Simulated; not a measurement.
# F4Ta4N4, PBE: a self-consistent calculation at fixed positions

Program: an electronic-structure code (development build), plane waves with its own PAW datasets. The cell is a known structure type with other elements put in, at an estimated volume. It was generated, and needn't be a real material.

## Input

Lengths are in Å, energies in eV and positions fractional. Keys for the starting density, mixing and convergence are left out.

```yaml
crystal:
  lattice:
    - [5.107791, 0.0, 0.0]
    - [0.0, 5.178733, 0.0]
    - [-0.885361, 0.0, 5.256861]
  atoms:
    - { symbol: F, position: [0.065, 0.3331, 0.3439] }
    - { symbol: F, position: [0.935, 0.8331, 0.1561] }
    - { symbol: F, position: [0.935, 0.6669, 0.6561] }
    - { symbol: F, position: [0.065, 0.1669, 0.8439] }
    - { symbol: Ta, position: [0.2921, 0.044, 0.215] }
    - { symbol: Ta, position: [0.7079, 0.544, 0.285] }
    - { symbol: Ta, position: [0.7079, 0.956, 0.785] }
    - { symbol: Ta, position: [0.2921, 0.456, 0.715] }
    - { symbol: "N", position: [0.4425, 0.7529, 0.4819] }
    - { symbol: "N", position: [0.5575, 0.2529, 0.0181] }
    - { symbol: "N", position: [0.5575, 0.2471, 0.5181] }
    - { symbol: "N", position: [0.4425, 0.7471, 0.9819] }
kpoints:
  mp_grid: { grid: [4, 4, 4], shift: [0.0, 0.0, 0.5] }
magnetization:
  spin_polarized: false
scf:
  occupations: { method: fermi_dirac, width: 0.0546 }
  lower_state_search: "off"
hamiltonian:
  pseudopotentials: { kind: paw }
  xc: pbe
total_charge: 1
basis:
  ecutwfc: 420
```

## Result

- Free energy: -44519.4134 eV per cell, -3709.9511 eV per atom (its zero depends on the PAW datasets)
- Energy extrapolated to zero smearing: -44519.3707 eV per cell
- Valence electrons: 99
- k-points at the start of the run: 24
- Spin: not polarised

Electrons near each atom are the smooth valence density's integral over a sphere (radii in Å: F 0.96, Ta 1.40, N 1.02). The spheres may overlap, only waves up to 11 Å⁻¹ are summed, and the values aren't ionic charges.

| Atom | Electrons |
|---|---|
| F 1 | 6.79 |
| F 2 | 6.79 |
| F 3 | 6.79 |
| F 4 | 6.79 |
| Ta 5 | 11.32 |
| Ta 6 | 11.32 |
| Ta 7 | 11.32 |
| Ta 8 | 11.32 |
| N 9 | 4.97 |
| N 10 | 4.97 |
| N 11 | 4.97 |
| N 12 | 4.97 |

Long-wave Fourier components of the smooth valence density, as its integral over the cell times exp(-iG·r), in electrons:

| h k l | d, Å | Re | Im |
|---|---|---|---|
| 1 0 0 | 5.037 | -3.92 | 0.00 |
| 0 1 1 | 3.689 | 12.8 | 0.00 |
| 0 1 -1 | 3.689 | 12.8 | 0.00 |
| 1 1 0 | 3.611 | -10.5 | 0.00 |
| 1 -1 0 | 3.611 | 10.5 | 0.00 |
| 1 1 -1 | 3.157 | 25.4 | 0.00 |
| 1 -1 -1 | 3.157 | 25.4 | 0.00 |
| 1 1 1 | 2.824 | -14.2 | 0.00 |
| 1 -1 1 | 2.824 | -14.2 | 0.00 |
| 0 0 2 | 2.628 | -15.6 | 0.00 |
| 0 2 0 | 2.589 | -3.81 | 0.00 |
| 2 0 0 | 2.518 | 4.04 | 0.00 |
| 1 0 -2 | 2.507 | -12.2 | 0.00 |
| 0 1 2 | 2.344 | 10.2 | 0.00 |

This state isn't known to be the ground state.
